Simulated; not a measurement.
# TePt2La2Sr2H2Br2, a composed functional: a self-consistent calculation at fixed positions

Program: an electronic-structure code (development build), plane waves with its own PAW datasets. The cell is a stack of two films. It was generated, and needn't be a real material.

## Input

Lengths are in Å, energies in eV and positions fractional. Keys for the starting density, mixing and convergence are left out.

```yaml
crystal:
  lattice:
    - [4.172095, -0.113617, 0.09559]
    - [-0.113617, 4.266041, -0.035263]
    - [0.334699, -0.123469, 14.304904]
  atoms:
    - { symbol: Te, position: [0.961595, 0.891728, 0.072234] }
    - { symbol: Pt, position: [0.438128, 0.859219, 0.304981] }
    - { symbol: Pt, position: [0.954394, 0.383332, 0.306022] }
    - { symbol: La, position: [0.433924, 0.389454, 0.222727] }
    - { symbol: La, position: [0.944611, 0.890023, 0.388786] }
    - { symbol: Sr, position: [0.929538, 0.354164, 0.933385] }
    - { symbol: Sr, position: [0.423499, 0.840753, 0.775446] }
    - { symbol: H, position: [0.941593, 0.841318, 0.858903] }
    - { symbol: H, position: [0.441369, 0.356781, 0.851915] }
    - { symbol: Br, position: [0.922887, 0.349574, 0.701978] }
    - { symbol: Br, position: [0.42096, 0.847991, 0.52256] }
kpoints:
  mp_grid: { grid: [4, 4, 2], shift: [0.5, 0.0, 0.5] }
magnetization:
  spin_polarized: false
scf:
  occupations: { method: fermi_dirac }
  lower_state_search: "off"
hamiltonian:
  pseudopotentials: { kind: paw }
  xc: { exchange: slater, correlation: lda }
basis:
  ecutwfc: 420
```

## Result

- Free energy: -55780.4608 eV per cell, -5070.9510 eV per atom (its zero depends on the PAW datasets)
- Energy extrapolated to zero smearing: -55780.4571 eV per cell
- Valence electrons: 110
- k-points at the start of the run: 16
- Spin: not polarised

Electrons near each atom are the smooth valence density's integral over a sphere (radii in Å: Te 1.40, Pt 1.40, La 1.40, Sr 1.40, H 0.66, Br 1.40). The spheres may overlap, only waves up to 11 Å⁻¹ are summed, and the values aren't ionic charges.

| Atom | Electrons |
|---|---|
| Te 1 | 14.24 |
| Pt 2 | 18.01 |
| Pt 3 | 17.98 |
| La 4 | 9.22 |
| La 5 | 9.21 |
| Sr 6 | 8.19 |
| Sr 7 | 8.07 |
| H 8 | 0.66 |
| H 9 | 0.65 |
| Br 10 | 6.10 |
| Br 11 | 6.15 |

Long-wave Fourier components of the smooth valence density, as its integral over the cell times exp(-iG·r), in electrons:

| h k l | d, Å | Re | Im |
|---|---|---|---|
| 0 0 1 | 14.292 | -1.40 | -34.6 |
| 0 0 2 | 7.146 | -25.1 | 21.1 |
| 0 0 3 | 4.764 | 24.7 | 2.48 |
| 0 1 0 | 4.261 | 7.37 | 9.45 |
| 1 0 0 | 4.164 | 12.5 | 0.91 |
| 0 1 -1 | 4.100 | -3.38 | -2.02 |
| 0 1 1 | 4.067 | 2.78 | -5.04 |
| 1 0 1 | 4.048 | 10.7 | 0.85 |
| 1 0 -1 | 3.950 | 12.6 | 7.90 |
| 0 1 -2 | 3.684 | 8.96 | 8.45 |
| 1 0 2 | 3.672 | 13.9 | 5.84 |
| 0 1 2 | 3.636 | 10.7 | 1.98 |
| 0 0 4 | 3.573 | 7.78 | -27.4 |
| 1 0 -2 | 3.529 | 13.9 | 5.88 |

This state isn't known to be the ground state.
